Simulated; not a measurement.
# Cr2Tb4H2, PBE +U: a self-consistent calculation at fixed positions

Program: an electronic-structure code (development build), plane waves with its own PAW datasets. The cell is a known structure type with other elements put in, at an estimated volume. It was generated, and needn't be a real material.

## Input

Lengths are in Å, energies in eV and positions fractional. Keys for the starting density, mixing and convergence are left out.

```yaml
crystal:
  lattice:
    - [6.27794577, 0.0, 0.0]
    - [0.0, 5.54650875, 0.0]
    - [0.0, 0.0, 3.81871722]
  atoms:
    - { symbol: Cr, position: [0.0, 0.262, 0.0], spin: 3.0 }
    - { symbol: Cr, position: [0.5, 0.738, 0.5], spin: 3.0 }
    - { symbol: Tb, position: [0.345, 0.509, 0.0], spin: 6.0 }
    - { symbol: Tb, position: [0.845, 0.491, 0.5], spin: 6.0 }
    - { symbol: Tb, position: [0.636, 0.015, 0.0], spin: 6.0 }
    - { symbol: Tb, position: [0.136, 0.985, 0.5], spin: 6.0 }
    - { symbol: H, position: [0.473, 0.215, 0.0] }
    - { symbol: H, position: [0.973, 0.785, 0.5] }
kpoints:
  mp_grid: { grid: [3, 3, 5], shift: [0.5, 0.5, 0.0] }
magnetization:
  spin_polarized: true
scf:
  occupations: { method: fermi_dirac, width: 0.0621 }
hamiltonian:
  pseudopotentials: { kind: paw }
  xc: pbe
  hubbard:
    projectors: all-electron-ortho-atomic
    sites: [{ species: Tb, l: f, u: 3.97, j: 0.55 }]
basis:
  ecutwfc: 420
```

## Result

- Free energy: -46551.1904 eV per cell, -5818.8988 eV per atom (its zero depends on the PAW datasets)
- Energy extrapolated to zero smearing: -46551.1584 eV per cell
- Valence electrons: 106
- k-points at the start of the run: 23 (the crystal's symmetry wasn't imposed)
- Spin: collinear
- Total spin moment of the cell: about 19.9 μB

Electrons near each atom are the smooth valence density's integral over a sphere (radii in Å: Cr 1.40, Tb 1.40, H 0.66). The spheres may overlap, only waves up to 11 Å⁻¹ are summed, and the values aren't ionic charges. The spin moments are the program's own, from other spheres that don't overlap.

| Atom | Electrons | Spin moment, μB |
|---|---|---|
| Cr 1 | 13.88 | -2.22 |
| Cr 2 | 13.88 | -2.22 |
| Tb 3 | 17.24 | 5.57 |
| Tb 4 | 17.24 | 5.57 |
| Tb 5 | 17.37 | 5.08 |
| Tb 6 | 17.37 | 5.08 |
| H 7 | 0.95 | 0.01 |
| H 8 | 0.95 | 0.01 |

Long-wave Fourier components of the smooth valence density, as its integral over the cell times exp(-iG·r), in electrons:

| h k l | d, Å | Re | Im |
|---|---|---|---|
| 0 1 0 | 5.546 | -1.55 | 0.00 |
| 1 1 0 | 4.157 | 3.05 | -19.9 |
| 1 -1 0 | 4.157 | -3.05 | 19.9 |
| 1 0 1 | 3.263 | -11.6 | -2.00 |
| 1 0 -1 | 3.263 | -11.6 | -2.00 |
| 0 1 1 | 3.145 | 0.00 | -21.9 |
| 0 1 -1 | 3.145 | 0.00 | -21.9 |
| 2 0 0 | 3.139 | 8.97 | -0.87 |
| 1 1 1 | 2.812 | -3.72 | 34.4 |
| 1 1 -1 | 2.812 | -3.72 | 34.4 |
| 1 -1 1 | 2.812 | -3.72 | 34.4 |
| 1 -1 -1 | 2.812 | -3.72 | 34.4 |
| 0 2 0 | 2.773 | 23.6 | 0.00 |
| 2 1 0 | 2.732 | 3.87 | -40.6 |

This state isn't known to be the ground state. An open f shell has many self-consistent states, and a run often ends in a higher one.
